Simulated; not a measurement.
# Bi, a composed functional: a self-consistent calculation at fixed positions

Program: an electronic-structure code (development build), plane waves with its own PAW datasets. The cell is a known structure type with other elements put in, at an estimated volume. It was generated, and needn't be a real material.

## Input

Lengths are in Å, energies in eV and positions fractional. Keys for the starting density, mixing and convergence are left out.

```yaml
crystal:
  lattice:
    - [-2.126557, 2.126557, 1.750901]
    - [2.126557, -2.126557, 1.750901]
    - [2.126557, 2.126557, -1.750901]
  atoms:
    - { symbol: Bi, position: [0.0, 0.0, 0.0] }
kpoints:
  mp_grid: { grid: [7, 7, 6], shift: [0.0, 0.0, 0.0] }
magnetization:
  spin_polarized: false
scf:
  occupations: { method: fermi_dirac }
  lower_state_search: "off"
hamiltonian:
  pseudopotentials: { kind: paw }
  xc: { exchange: r2scan, correlation: pbe }
basis:
  ecutwfc: 500
```

## Result

- Free energy: -12408.9433 eV per cell, -12408.9433 eV per atom (its zero depends on the PAW datasets)
- Energy extrapolated to zero smearing: -12408.9310 eV per cell
- Valence electrons: 15
- k-points at the start of the run: 88
- Spin: not polarised

Electrons near each atom are the smooth valence density's integral over a sphere (radii in Å: Bi 1.40). The spheres may overlap, only waves up to 11 Å⁻¹ are summed, and the values aren't ionic charges.

| Atom | Electrons |
|---|---|
| Bi 1 | 12.72 |

Long-wave Fourier components of the smooth valence density, as its integral over the cell times exp(-iG·r), in electrons:

| h k l | d, Å | Re | Im |
|---|---|---|---|
| 0 0 1 | 3.007 | 7.87 | 0.00 |
| 1 -1 0 | 3.007 | 7.86 | 0.00 |
| 0 1 0 | 2.703 | 6.96 | 0.00 |
| 0 1 -1 | 2.703 | 6.96 | 0.00 |
| 1 0 0 | 2.703 | 6.96 | 0.00 |
| 1 0 -1 | 2.703 | 6.96 | 0.00 |
| 1 -1 1 | 2.127 | 4.87 | 0.00 |
| 1 -1 -1 | 2.127 | 4.87 | 0.00 |
| 1 1 -1 | 1.751 | 3.35 | 0.00 |
| 0 1 1 | 1.671 | 3.01 | 0.00 |
| 0 1 -2 | 1.671 | 3.00 | 0.00 |
| 1 0 1 | 1.671 | 3.01 | 0.00 |
| 1 0 -2 | 1.671 | 3.00 | 0.00 |
| 1 -2 0 | 1.671 | 3.00 | 0.00 |

This state isn't known to be the ground state.
